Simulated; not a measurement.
# Na6Al2P4F, r2SCAN: a self-consistent calculation at fixed positions

Program: an electronic-structure code (development build), plane waves with its own PAW datasets. The cell is a crystal's, with a point defect. It was generated, and needn't be a real material.

## Input

Lengths are in Å, energies in eV and positions fractional. Keys for the starting density, mixing and convergence are left out.

```yaml
crystal:
  lattice:
    - [-0.012137, -0.02658, 6.148474]
    - [6.915832, -0.003218, -0.013527]
    - [3.46085, 6.787847, -3.109855]
  atoms:
    - { symbol: Na, position: [0.239075, 0.492359, 0.98254] }
    - { symbol: Na, position: [0.760466, 0.507073, 0.993183] }
    - { symbol: Al, position: [0.28048, 0.974872, 0.018795] }
    - { symbol: Al, position: [0.777676, 0.984925, 0.036645] }
    - { symbol: P, position: [0.072334, 0.122249, 0.173621] }
    - { symbol: P, position: [0.935509, 0.893146, 0.860573] }
    - { symbol: P, position: [0.3941, 0.300109, 0.775038] }
    - { symbol: P, position: [0.604356, 0.700832, 0.194843] }
    - { symbol: Na, position: [0.309263, 0.024401, 0.63041] }
    - { symbol: Na, position: [0.722765, 0.994391, 0.40387] }
    - { symbol: Na, position: [0.190414, 0.612144, 0.391687] }
    - { symbol: Na, position: [0.80674, 0.380897, 0.579894] }
    - { symbol: F, position: [0.843919, 0.703798, 0.67831] }
kpoints:
  mp_grid: { grid: [3, 3, 3], shift: [0.0, 0.5, 0.5] }
magnetization:
  spin_polarized: false
scf:
  occupations: { method: fermi_dirac }
hamiltonian:
  pseudopotentials: { kind: paw }
  xc: r2scan
total_charge: -2
basis:
  ecutwfc: 500
```

## Result

- Free energy: -13855.8181 eV per cell, -1065.8322 eV per atom (its zero depends on the PAW datasets)
- Energy extrapolated to zero smearing: -13855.7688 eV per cell
- Valence electrons: 89
- k-points at the start of the run: 14
- Spin: not polarised

Electrons near each atom are the smooth valence density's integral over a sphere (radii in Å: Na 1.40, Al 1.40, P 1.39, F 0.96). The spheres may overlap, only waves up to 11 Å⁻¹ are summed, and the values aren't ionic charges.

| Atom | Electrons |
|---|---|
| Na 1 | 8.34 |
| Na 2 | 8.37 |
| Al 3 | 2.41 |
| Al 4 | 2.53 |
| P 5 | 4.67 |
| P 6 | 4.78 |
| P 7 | 4.52 |
| P 8 | 4.71 |
| Na 9 | 8.32 |
| Na 10 | 8.36 |
| Na 11 | 8.28 |
| Na 12 | 8.27 |
| F 13 | 6.73 |

Long-wave Fourier components of the smooth valence density, as its integral over the cell times exp(-iG·r), in electrons:

| h k l | d, Å | Re | Im |
|---|---|---|---|
| 0 0 1 | 6.776 | -1.42 | 6.43 |
| 0 1 0 | 6.162 | -6.49 | 5.25 |
| 0 1 1 | 6.158 | -6.30 | -1.56 |
| 1 0 -1 | 5.617 | 0.95 | -5.05 |
| 1 0 0 | 5.581 | 7.19 | 5.88 |
| 1 -1 -1 | 4.604 | -7.19 | -2.37 |
| 1 1 0 | 4.586 | -7.37 | 2.76 |
| 1 -1 -2 | 3.818 | 7.38 | 8.13 |
| 1 1 -1 | 3.810 | -3.24 | 5.34 |
| 1 -1 0 | 3.798 | -1.58 | -4.30 |
| 1 1 1 | 3.786 | 6.01 | -9.22 |
| 0 1 -1 | 3.784 | -14.9 | 0.94 |
| 0 1 2 | 3.780 | -19.4 | -5.38 |
| 1 0 -2 | 3.655 | -1.29 | 2.37 |

This state isn't known to be the ground state.
